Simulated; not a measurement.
# Ca4Cd2As4, r2SCAN: a self-consistent calculation at fixed positions

Program: an electronic-structure code (development build), plane waves with its own PAW datasets. The cell is strained, with displaced atoms. It was generated, and needn't be a real material.

## Input

Lengths are in Å, energies in eV and positions fractional. Keys for the starting density, mixing and convergence are left out.

```yaml
crystal:
  lattice:
    - [4.331787, -0.18639, 0.051412]
    - [2.522287, -8.461888, 0.033246]
    - [-0.085066, 0.006525, -7.148639]
  atoms:
    - { symbol: Ca, position: [0.252263, 0.410639, 0.448307] }
    - { symbol: Ca, position: [0.685893, 0.602995, 0.978745] }
    - { symbol: Ca, position: [0.5153, 0.051293, 0.725464] }
    - { symbol: Ca, position: [0.529242, 0.896271, 0.257536] }
    - { symbol: Cd, position: [0.058582, 0.813801, 0.55926] }
    - { symbol: Cd, position: [0.896285, 0.193267, 0.099654] }
    - { symbol: As, position: [0.983985, 0.90242, 0.977358] }
    - { symbol: As, position: [0.884241, 0.138181, 0.487076] }
    - { symbol: As, position: [0.340831, 0.344672, 0.983926] }
    - { symbol: As, position: [0.62797, 0.651086, 0.437343] }
kpoints:
  mp_grid: { grid: [5, 2, 3], shift: [0.0, 0.5, 0.0] }
magnetization:
  spin_polarized: false
scf:
  occupations: { method: fermi_dirac }
  lower_state_search: "off"
hamiltonian:
  pseudopotentials: { kind: paw }
  xc: r2scan
basis:
  ecutwfc: 500
```

## Result

- Free energy: -43289.9083 eV per cell, -4328.9908 eV per atom (its zero depends on the PAW datasets)
- Energy extrapolated to zero smearing: -43289.9080 eV per cell
- Valence electrons: 140
- k-points at the start of the run: 15
- Spin: not polarised

Electrons near each atom are the smooth valence density's integral over a sphere (radii in Å: Ca 1.40, Cd 1.40, As 1.40). The spheres may overlap, only waves up to 11 Å⁻¹ are summed, and the values aren't ionic charges.

| Atom | Electrons |
|---|---|
| Ca 1 | 8.35 |
| Ca 2 | 8.31 |
| Ca 3 | 8.59 |
| Ca 4 | 8.65 |
| Cd 5 | 18.82 |
| Cd 6 | 18.85 |
| As 7 | 14.19 |
| As 8 | 14.16 |
| As 9 | 14.15 |
| As 10 | 14.29 |

Long-wave Fourier components of the smooth valence density, as its integral over the cell times exp(-iG·r), in electrons:

| h k l | d, Å | Re | Im |
|---|---|---|---|
| 0 1 0 | 8.346 | 19.5 | -0.01 |
| 0 0 1 | 7.147 | -2.62 | -8.91 |
| 0 1 -1 | 5.429 | 5.78 | -26.9 |
| 0 1 1 | 5.428 | -7.53 | -18.1 |
| 1 1 0 | 4.271 | 20.9 | 7.45 |
| 0 2 0 | 4.173 | -17.2 | 2.47 |
| 1 0 0 | 4.097 | 17.0 | 13.1 |
| 1 1 -1 | 3.705 | 16.4 | 3.78 |
| 1 1 1 | 3.629 | -20.0 | -0.59 |
| 0 2 -1 | 3.604 | 8.18 | 5.66 |
| 0 2 1 | 3.603 | -1.00 | 20.3 |
| 1 0 -1 | 3.589 | -10.0 | -0.62 |
| 0 0 2 | 3.574 | 55.3 | -4.86 |
| 1 2 0 | 3.562 | 24.2 | 2.93 |

This state isn't known to be the ground state.
